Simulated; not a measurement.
# Pb2Br2Cl, r2SCAN: a self-consistent calculation at fixed positions

Program: an electronic-structure code (development build), plane waves with its own PAW datasets. The cell is a known structure type with other elements put in, at an estimated volume. It was generated, and needn't be a real material.

## Input

Lengths are in Å, energies in eV and positions fractional. Keys for the starting density, mixing and convergence are left out.

```yaml
crystal:
  lattice:
    - [0.0, 4.409765, 0.0]
    - [4.409765, 0.0, 0.0]
    - [2.204883, 2.204883, -7.330812]
  atoms:
    - { symbol: Pb, position: [0.15, 0.15, 0.7] }
    - { symbol: Pb, position: [0.85, 0.85, 0.3] }
    - { symbol: Br, position: [0.75, 0.25, 0.5] }
    - { symbol: Br, position: [0.25, 0.75, 0.5] }
    - { symbol: Cl, position: [0.5, 0.5, 0.0] }
kpoints:
  mp_grid: { grid: [4, 4, 3], shift: [0.5, 0.5, 0.5] }
magnetization:
  spin_polarized: false
scf:
  occupations: { method: fermi_dirac }
  lower_state_search: "off"
hamiltonian:
  pseudopotentials: { kind: paw }
  xc: r2scan
basis:
  ecutwfc: 500
```

## Result

- Free energy: -30510.6250 eV per cell, -6102.1250 eV per atom (its zero depends on the PAW datasets)
- Energy extrapolated to zero smearing: -30510.5816 eV per cell
- Valence electrons: 49
- k-points at the start of the run: 16
- Spin: not polarised

Electrons near each atom are the smooth valence density's integral over a sphere (radii in Å: Pb 1.40, Br 1.40, Cl 1.28). The spheres may overlap, only waves up to 11 Å⁻¹ are summed, and the values aren't ionic charges.

| Atom | Electrons |
|---|---|
| Pb 1 | 12.08 |
| Pb 2 | 12.08 |
| Br 3 | 6.46 |
| Br 4 | 6.46 |
| Cl 5 | 6.12 |

Long-wave Fourier components of the smooth valence density, as its integral over the cell times exp(-iG·r), in electrons:

| h k l | d, Å | Re | Im |
|---|---|---|---|
| 0 0 1 | 7.331 | -13.1 | 0.00 |
| 0 1 0 | 4.223 | 6.42 | 0.00 |
| 0 1 1 | 4.223 | 6.42 | 0.00 |
| 1 0 0 | 4.223 | 6.42 | 0.00 |
| 1 0 1 | 4.223 | 6.42 | 0.00 |
| 0 0 2 | 3.665 | -2.06 | 0.00 |
| 0 1 2 | 3.274 | -19.4 | 0.00 |
| 1 0 2 | 3.274 | -19.4 | 0.00 |
| 1 0 -1 | 3.274 | -19.4 | 0.00 |
| 0 1 -1 | 3.274 | -19.4 | 0.00 |
| 1 1 1 | 3.118 | 13.1 | 0.00 |
| 1 -1 0 | 3.118 | 13.1 | 0.00 |
| 1 1 0 | 2.869 | 4.15 | 0.00 |
| 1 1 2 | 2.869 | 4.15 | 0.00 |

This state isn't known to be the ground state.
